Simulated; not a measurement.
# Sn4O2Be4, a composed functional: a self-consistent calculation at fixed positions

Program: an electronic-structure code (development build), plane waves with its own PAW datasets. The cell is a known structure type with other elements put in, at an estimated volume, with no exact symmetry. It was generated, and needn't be a real material.

## Input

Lengths are in Å, energies in eV and positions fractional. Keys for the starting density, mixing and convergence are left out.

```yaml
crystal:
  lattice:
    - [3.93222494, 0.00952934, -0.0218934]
    - [0.00952934, 3.92890849, -0.03015667]
    - [-0.05402482, -0.07441526, 9.35580477]
  atoms:
    - { symbol: Sn, position: [0.252966, 0.230939, 0.372103] }
    - { symbol: Sn, position: [0.771928, 0.748896, 0.61776] }
    - { symbol: O, position: [0.25686, 0.225009, 0.74958] }
    - { symbol: O, position: [0.730708, 0.763184, 0.237486] }
    - { symbol: Be, position: [0.196654, 0.248686, 0.111285] }
    - { symbol: Be, position: [0.765875, 0.744357, 0.903779] }
    - { symbol: Sn, position: [0.812945, 0.184313, 0.964565] }
    - { symbol: Sn, position: [0.201017, 0.723058, 0.017534] }
    - { symbol: Be, position: [0.788794, 0.302468, 0.496551] }
    - { symbol: Be, position: [0.251696, 0.707795, 0.506283] }
kpoints:
  mp_grid: { grid: [5, 5, 2], shift: [0.0, 0.0, 0.5] }
magnetization:
  spin_polarized: false
scf:
  occupations: { method: gaussian, width: 0.1705 }
  lower_state_search: "off"
hamiltonian:
  pseudopotentials: { kind: paw }
  xc: { exchange: { pbe: 0.71, rpw86: 0.29 }, correlation: pbesol }
basis:
  ecutwfc: 420
```

## Result

- Free energy: -25687.6794 eV per cell, -2568.7679 eV per atom (its zero depends on the PAW datasets)
- Energy extrapolated to zero smearing: -25687.6342 eV per cell
- Valence electrons: 76
- k-points at the start of the run: 25
- Spin: not polarised

Electrons near each atom are the smooth valence density's integral over a sphere (radii in Å: Sn 1.40, O 0.95, Be 1.31). The spheres may overlap, only waves up to 11 Å⁻¹ are summed, and the values aren't ionic charges.

| Atom | Electrons |
|---|---|
| Sn 1 | 12.49 |
| Sn 2 | 12.55 |
| O 3 | 5.36 |
| O 4 | 5.35 |
| Be 5 | 2.74 |
| Be 6 | 3.36 |
| Sn 7 | 13.05 |
| Sn 8 | 12.98 |
| Be 9 | 2.41 |
| Be 10 | 2.35 |

Long-wave Fourier components of the smooth valence density, as its integral over the cell times exp(-iG·r), in electrons:

| h k l | d, Å | Re | Im |
|---|---|---|---|
| 0 0 1 | 9.354 | 6.72 | 0.77 |
| 0 0 2 | 4.677 | 13.3 | 1.39 |
| 1 0 0 | 3.932 | 7.85 | -0.42 |
| 0 1 0 | 3.929 | 4.00 | 0.89 |
| 0 1 -1 | 3.642 | 3.40 | 0.31 |
| 1 0 -1 | 3.639 | 12.7 | -1.98 |
| 1 0 1 | 3.610 | -1.44 | 1.44 |
| 0 1 1 | 3.602 | 0.56 | 1.37 |
| 0 0 3 | 3.118 | 23.0 | 3.64 |
| 0 1 -2 | 3.032 | -20.7 | -0.40 |
| 1 0 -2 | 3.027 | -4.21 | 0.96 |
| 1 0 2 | 2.993 | 16.9 | -0.03 |
| 0 1 2 | 2.985 | 20.7 | 5.04 |
| 1 1 0 | 2.786 | -9.43 | 2.99 |

This state isn't known to be the ground state.
